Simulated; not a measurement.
# Cs2MoNaF6, PBE: a self-consistent calculation at fixed positions

Program: an electronic-structure code (development build), plane waves with its own PAW datasets. The cell is a known structure type with other elements put in, then strained and with its atoms displaced. It was generated, and needn't be a real material.

## Input

Lengths are in Å, energies in eV and positions fractional. Keys for the starting density, mixing and convergence are left out.

```yaml
crystal:
  lattice:
    - [0.007055, 4.236117, 4.260743]
    - [4.257306, 0.006658, 4.26114]
    - [4.251974, 4.231181, 0.01199]
  atoms:
    - { symbol: Cs, position: [0.256319, 0.270648, 0.216358] }
    - { symbol: Cs, position: [0.70773, 0.774757, 0.730132] }
    - { symbol: Mo, position: [0.990219, 0.977195, 0.989517] }
    - { symbol: Na, position: [0.508922, 0.490362, 0.499867] }
    - { symbol: F, position: [0.754669, 0.235085, 0.269041] }
    - { symbol: F, position: [0.261863, 0.754984, 0.23059] }
    - { symbol: F, position: [0.249777, 0.756644, 0.802886] }
    - { symbol: F, position: [0.75726, 0.265554, 0.717215] }
    - { symbol: F, position: [0.237781, 0.236245, 0.735801] }
    - { symbol: F, position: [0.792829, 0.738057, 0.242079] }
kpoints:
  mp_grid: { grid: [4, 4, 4], shift: [0.5, 0.0, 0.5] }
magnetization:
  spin_polarized: false
scf:
  occupations: { method: fermi_dirac }
  lower_state_search: "off"
hamiltonian:
  pseudopotentials: { kind: paw }
  xc: pbe
basis:
  ecutwfc: 420
```

## Result

- Free energy: -22639.8197 eV per cell, -2263.9820 eV per atom (its zero depends on the PAW datasets)
- Energy extrapolated to zero smearing: -22639.6277 eV per cell
- Valence electrons: 83
- k-points at the start of the run: 32
- Spin: not polarised

Electrons near each atom are the smooth valence density's integral over a sphere (radii in Å: Cs 1.40, Mo 1.40, Na 1.40, F 0.96). The spheres may overlap, only waves up to 11 Å⁻¹ are summed, and the values aren't ionic charges.

| Atom | Electrons |
|---|---|
| Cs 1 | 6.76 |
| Cs 2 | 6.78 |
| Mo 3 | 13.29 |
| Na 4 | 8.79 |
| F 5 | 6.71 |
| F 6 | 6.71 |
| F 7 | 6.87 |
| F 8 | 6.73 |
| F 9 | 6.71 |
| F 10 | 6.79 |

Long-wave Fourier components of the smooth valence density, as its integral over the cell times exp(-iG·r), in electrons:

| h k l | d, Å | Re | Im |
|---|---|---|---|
| 1 1 1 | 4.912 | 7.89 | 2.44 |
| 0 1 0 | 4.902 | 3.54 | 0.91 |
| 1 0 0 | 4.901 | 3.45 | 0.77 |
| 0 0 1 | 4.894 | 3.95 | 0.31 |
| 1 1 0 | 4.255 | 19.9 | 1.15 |
| 0 1 1 | 4.251 | 20.0 | 7.88 |
| 1 0 1 | 4.230 | 19.5 | -6.49 |
| 1 2 1 | 3.012 | 9.54 | 3.83 |
| 2 1 1 | 3.004 | 8.86 | 1.81 |
| 1 0 -1 | 3.003 | 9.62 | -3.72 |
| 1 1 2 | 2.999 | 9.85 | 8.04 |
| 1 -1 0 | 2.998 | 8.75 | -1.47 |
| 0 1 -1 | 2.996 | 8.95 | 4.29 |
| 2 2 1 | 2.568 | -3.14 | 2.25 |

This state isn't known to be the ground state.
